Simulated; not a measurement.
# O7Mg2As2, a composed functional: a self-consistent calculation at fixed positions

Program: an electronic-structure code (development build), plane waves with its own PAW datasets. The cell is a known structure type with other elements put in, at an estimated volume. It was generated, and needn't be a real material.

## Input

Lengths are in Å, energies in eV and positions fractional. Keys for the starting density, mixing and convergence are left out.

```yaml
crystal:
  lattice:
    - [3.299916, 4.210063, 0.0]
    - [3.299916, -4.210063, 0.0]
    - [1.115748, 0.0, -4.448542]
  atoms:
    - { symbol: O, position: [0.0, 0.0, 0.0] }
    - { symbol: O, position: [0.388, 0.078, 0.29] }
    - { symbol: O, position: [0.922, 0.612, 0.71] }
    - { symbol: O, position: [0.612, 0.922, 0.71] }
    - { symbol: O, position: [0.078, 0.388, 0.29] }
    - { symbol: Mg, position: [0.306, 0.694, 0.5] }
    - { symbol: Mg, position: [0.694, 0.306, 0.5] }
    - { symbol: As, position: [0.217, 0.217, 0.105] }
    - { symbol: As, position: [0.783, 0.783, 0.895] }
    - { symbol: O, position: [0.405, 0.405, 0.778] }
    - { symbol: O, position: [0.595, 0.595, 0.222] }
kpoints:
  mp_grid: { grid: [4, 4, 4], shift: [0.5, 0.5, 0.0] }
magnetization:
  spin_polarized: false
scf:
  occupations: { method: fermi_dirac }
  lower_state_search: "off"
hamiltonian:
  pseudopotentials: { kind: paw }
  xc: { exchange: r2scan, correlation: pbesol }
basis:
  ecutwfc: 500
```

## Result

- Free energy: -17590.0943 eV per cell, -1599.0995 eV per atom (its zero depends on the PAW datasets)
- Energy extrapolated to zero smearing: -17590.0943 eV per cell
- Valence electrons: 92
- k-points at the start of the run: 22
- Spin: not polarised

Electrons near each atom are the smooth valence density's integral over a sphere (radii in Å: O 0.95, Mg 1.40, As 1.40). The spheres may overlap, only waves up to 11 Å⁻¹ are summed, and the values aren't ionic charges.

| Atom | Electrons |
|---|---|
| O 1 | 6.18 |
| O 2 | 6.02 |
| O 3 | 6.02 |
| O 4 | 6.02 |
| O 5 | 6.02 |
| Mg 6 | 9.44 |
| Mg 7 | 9.44 |
| As 8 | 18.01 |
| As 9 | 18.01 |
| O 10 | 5.91 |
| O 11 | 5.91 |

Long-wave Fourier components of the smooth valence density, as its integral over the cell times exp(-iG·r), in electrons:

| h k l | d, Å | Re | Im |
|---|---|---|---|
| 0 1 0 | 5.096 | -3.21 | 0.00 |
| 1 0 0 | 5.096 | -3.21 | 0.00 |
| 0 0 1 | 4.449 | 4.21 | 0.00 |
| 1 -1 0 | 4.210 | 19.0 | 0.00 |
| 0 1 1 | 3.728 | -6.40 | 0.00 |
| 1 0 1 | 3.728 | -6.40 | 0.00 |
| 1 1 0 | 3.201 | -14.5 | 0.00 |
| 0 1 -1 | 3.070 | 27.8 | 0.00 |
| 1 0 -1 | 3.070 | 27.8 | 0.00 |
| 1 -1 1 | 3.058 | 34.3 | 0.00 |
| 1 -1 -1 | 3.058 | 34.3 | 0.00 |
| 1 1 1 | 2.962 | -35.5 | 0.00 |
| 1 -2 0 | 2.571 | 10.8 | 0.00 |
| 2 -1 0 | 2.571 | 10.8 | 0.00 |

This state isn't known to be the ground state.
